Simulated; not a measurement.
# C8Sm4Mo4, r2SCAN: a self-consistent calculation at fixed positions

Program: an electronic-structure code (development build), plane waves with its own PAW datasets. The cell is a known structure type with other elements put in, at an estimated volume. It was generated, and needn't be a real material.

## Input

Lengths are in Å, energies in eV and positions fractional. Keys for the starting density, mixing and convergence are left out.

```yaml
crystal:
  lattice:
    - [5.726218, 0.0, 0.0]
    - [0.0, 3.307463, 0.0]
    - [0.0, 0.0, 11.177577]
  atoms:
    - { symbol: C, position: [0.153, 0.25, 0.752] }
    - { symbol: C, position: [0.347, 0.75, 0.252] }
    - { symbol: C, position: [0.653, 0.25, 0.748] }
    - { symbol: C, position: [0.847, 0.75, 0.248] }
    - { symbol: C, position: [0.751, 0.25, 0.005] }
    - { symbol: C, position: [0.749, 0.75, 0.505] }
    - { symbol: C, position: [0.251, 0.25, 0.495] }
    - { symbol: C, position: [0.249, 0.75, 0.995] }
    - { symbol: Sm, position: [0.0819, 0.25, 0.1521] }
    - { symbol: Sm, position: [0.4181, 0.75, 0.6521] }
    - { symbol: Sm, position: [0.5819, 0.25, 0.3479] }
    - { symbol: Sm, position: [0.9181, 0.75, 0.8479] }
    - { symbol: Mo, position: [0.4191, 0.25, 0.8986] }
    - { symbol: Mo, position: [0.0809, 0.75, 0.3986] }
    - { symbol: Mo, position: [0.9191, 0.25, 0.6014] }
    - { symbol: Mo, position: [0.5809, 0.75, 0.1014] }
kpoints:
  mp_grid: { grid: [3, 5, 2], shift: [0.5, 0.0, 0.0] }
magnetization:
  spin_polarized: false
scf:
  occupations: { method: fermi_dirac }
hamiltonian:
  pseudopotentials: { kind: paw }
  xc: r2scan
basis:
  ecutwfc: 500
```

## Result

- Free energy: -54898.5980 eV per cell, -3431.1624 eV per atom (its zero depends on the PAW datasets)
- Energy extrapolated to zero smearing: -54898.2909 eV per cell
- Valence electrons: 152
- k-points at the start of the run: 16 (the crystal's symmetry wasn't imposed)
- Spin: not polarised

Electrons near each atom are the smooth valence density's integral over a sphere (radii in Å: C 1.06, Sm 1.40, Mo 1.40). The spheres may overlap, only waves up to 11 Å⁻¹ are summed, and the values aren't ionic charges.

| Atom | Electrons |
|---|---|
| C 1 | 3.83 |
| C 2 | 3.83 |
| C 3 | 3.83 |
| C 4 | 3.83 |
| C 5 | 3.76 |
| C 6 | 3.76 |
| C 7 | 3.76 |
| C 8 | 3.76 |
| Sm 9 | 13.96 |
| Sm 10 | 13.96 |
| Sm 11 | 13.96 |
| Sm 12 | 13.96 |
| Mo 13 | 12.81 |
| Mo 14 | 12.81 |
| Mo 15 | 12.81 |
| Mo 16 | 12.81 |

Long-wave Fourier components of the smooth valence density, as its integral over the cell times exp(-iG·r), in electrons:

| h k l | d, Å | Re | Im |
|---|---|---|---|
| 0 0 2 | 5.589 | -4.00 | 0.00 |
| 1 0 1 | 5.096 | -5.78 | 0.00 |
| 1 0 -1 | 5.096 | -5.78 | 0.00 |
| 1 0 2 | 4.000 | -1.13 | 0.00 |
| 1 0 -2 | 4.000 | 1.13 | 0.00 |
| 0 1 1 | 3.171 | -0.75 | 0.00 |
| 0 1 -1 | 3.171 | 0.77 | 0.00 |
| 1 0 3 | 3.123 | -20.9 | 0.00 |
| 1 0 -3 | 3.123 | -20.9 | 0.00 |
| 2 0 0 | 2.863 | 20.1 | 0.00 |
| 0 0 4 | 2.794 | -30.7 | 0.00 |
| 1 1 1 | 2.774 | -11.4 | 0.00 |
| 1 1 -1 | 2.774 | -11.4 | 0.00 |
| 1 -1 1 | 2.774 | 11.4 | 0.00 |

This state isn't known to be the ground state.
